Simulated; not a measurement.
# HSnGaCa, revPBE with spin-orbit coupling: a self-consistent calculation at fixed positions

Program: an electronic-structure code (development build), plane waves with its own PAW datasets. The cell is a known structure type with other elements put in, at an estimated volume, with no exact symmetry. It was generated, and needn't be a real material.

## Input

Lengths are in Å, energies in eV and positions fractional. Keys for the starting density, mixing and convergence are left out.

```yaml
crystal:
  lattice:
    - [2.17424759, 3.83304036, 0.07295332]
    - [-2.19728617, 3.84634142, 0.00711297]
    - [0.07458849, 0.05236902, 5.08371872]
  atoms:
    - { symbol: H, position: [0.68949, 0.662135, 0.93012] }
    - { symbol: Sn, position: [0.314336, 0.37062, 0.451413] }
    - { symbol: Ga, position: [0.660977, 0.675139, 0.615119] }
    - { symbol: Ca, position: [0.052002, 0.967832, 0.023007] }
kpoints:
  mp_grid: { grid: [5, 5, 4], shift: [0.5, 0.0, 0.0] }
magnetization:
  noncollinear: true
  spin_orbit: true
scf:
  occupations: { method: fermi_dirac }
hamiltonian:
  pseudopotentials: { kind: paw_fr }
  xc: revpbe
basis:
  ecutwfc: 420
```

## Result

- Free energy: -11656.7119 eV per cell, -2914.1780 eV per atom (its zero depends on the PAW datasets)
- Energy extrapolated to zero smearing: -11656.7107 eV per cell
- Valence electrons: 38
- k-points at the start of the run: 51
- Spin: spinor wavefunctions, with every site's spin moment under 0.01 μB

Electrons near each atom are the smooth valence density's integral over a sphere (radii in Å: H 0.66, Sn 1.40, Ga 1.40, Ca 1.40). The spheres may overlap, only waves up to 11 Å⁻¹ are summed, and the values aren't ionic charges.

| Atom | Electrons |
|---|---|
| H 1 | 0.69 |
| Sn 2 | 12.39 |
| Ga 3 | 12.26 |
| Ca 4 | 8.34 |

Long-wave Fourier components of the smooth valence density, as its integral over the cell times exp(-iG·r), in electrons:

| h k l | d, Å | Re | Im |
|---|---|---|---|
| 0 0 1 | 5.081 | -10.8 | 3.27 |
| 1 1 0 | 3.839 | -3.12 | -1.17 |
| 0 1 0 | 3.809 | -5.35 | 3.99 |
| 1 0 0 | 3.787 | -3.37 | -1.77 |
| 1 1 1 | 3.094 | 19.7 | -5.74 |
| 1 0 1 | 3.091 | 3.83 | -2.88 |
| 0 1 -1 | 3.071 | 21.1 | 3.26 |
| 1 1 -1 | 3.033 | 4.13 | 0.56 |
| 0 1 1 | 3.025 | 6.27 | -0.69 |
| 1 0 -1 | 2.985 | 19.4 | 3.24 |
| 0 0 2 | 2.541 | 11.7 | -5.12 |
| 1 2 0 | 2.215 | 17.6 | -2.27 |
| 2 1 0 | 2.202 | 17.5 | -1.77 |
| 1 -1 0 | 2.185 | 16.8 | 0.54 |

This state isn't known to be the ground state.
